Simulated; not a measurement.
# Se4Cu2O10, LDA: a self-consistent calculation at fixed positions

Program: an electronic-structure code (development build), plane waves with its own PAW datasets. The cell is a slab in vacuum. It was generated, and needn't be a real material.

## Input

Lengths are in Å, energies in eV and positions fractional. Keys for the starting density, mixing and convergence are left out.

```yaml
crystal:
  lattice:
    - [7.844183, 0.0, 0.0]
    - [2.236521, -6.129237, 0.0]
    - [0.0, 0.0, 14.633633]
  atoms:
    - { symbol: Se, position: [0.250693, 0.042714, 0.225574] }
    - { symbol: Se, position: [0.376935, 0.560645, 0.141712] }
    - { symbol: Se, position: [0.860635, 0.61163, 0.10105] }
    - { symbol: Se, position: [0.729323, 0.085971, 0.190759] }
    - { symbol: Cu, position: [0.505175, 0.980304, 0.010743] }
    - { symbol: Cu, position: [0.005238, 0.991129, 0.015815] }
    - { symbol: O, position: [0.283383, 0.877636, 0.123254] }
    - { symbol: O, position: [0.808375, 0.806774, 0.201654] }
    - { symbol: O, position: [0.430237, 0.948087, 0.286609] }
    - { symbol: O, position: [0.219024, 0.538035, 0.210753] }
    - { symbol: O, position: [0.663648, 0.70196, 0.041956] }
    - { symbol: O, position: [0.873957, 0.136689, 0.120437] }
    - { symbol: O, position: [0.098255, 0.962051, 0.288625] }
    - { symbol: O, position: [0.545131, 0.524832, 0.209536] }
    - { symbol: O, position: [0.994479, 0.695305, 0.046309] }
    - { symbol: O, position: [0.549766, 0.111189, 0.119017] }
kpoints:
  mp_grid: { grid: [3, 3, 1], shift: [0.0, 0.0, 0.0] }
magnetization:
  spin_polarized: false
scf:
  occupations: { method: fermi_dirac }
  lower_state_search: "off"
hamiltonian:
  pseudopotentials: { kind: paw }
  xc: lda
basis:
  ecutwfc: 420
```

## Result

- Free energy: -40173.9952 eV per cell, -2510.8747 eV per atom (its zero depends on the PAW datasets)
- Energy extrapolated to zero smearing: -40173.8365 eV per cell
- Valence electrons: 162
- k-points at the start of the run: 5
- Spin: not polarised

Electrons near each atom are the smooth valence density's integral over a sphere (radii in Å: Se 1.40, Cu 1.40, O 0.95). The spheres may overlap, only waves up to 11 Å⁻¹ are summed, and the values aren't ionic charges.

| Atom | Electrons |
|---|---|
| Se 1 | 16.72 |
| Se 2 | 16.78 |
| Se 3 | 16.84 |
| Se 4 | 16.77 |
| Cu 5 | 18.57 |
| Cu 6 | 18.36 |
| O 7 | 5.64 |
| O 8 | 5.73 |
| O 9 | 5.70 |
| O 10 | 5.66 |
| O 11 | 5.74 |
| O 12 | 5.78 |
| O 13 | 5.52 |
| O 14 | 5.74 |
| O 15 | 5.88 |
| O 16 | 5.72 |

Long-wave Fourier components of the smooth valence density, as its integral over the cell times exp(-iG·r), in electrons:

| h k l | d, Å | Re | Im |
|---|---|---|---|
| 0 0 1 | 14.634 | 93.7 | -99.0 |
| 1 0 0 | 7.369 | -5.84 | 1.88 |
| 0 0 2 | 7.317 | -2.45 | -75.3 |
| 1 0 1 | 6.582 | -4.80 | 20.3 |
| 1 0 -1 | 6.582 | 5.70 | 5.31 |
| 0 1 0 | 6.129 | 46.6 | 24.0 |
| 1 1 0 | 5.787 | 3.19 | 2.76 |
| 0 1 1 | 5.653 | 34.2 | -0.73 |
| 0 1 -1 | 5.653 | 14.9 | 38.7 |
| 1 1 1 | 5.382 | -1.06 | -1.60 |
| 1 1 -1 | 5.382 | -5.33 | 15.2 |
| 1 0 2 | 5.192 | 22.1 | 19.8 |
| 1 0 -2 | 5.192 | -1.67 | 13.7 |
| 0 0 3 | 4.878 | -8.99 | -10.4 |

This state isn't known to be the ground state.
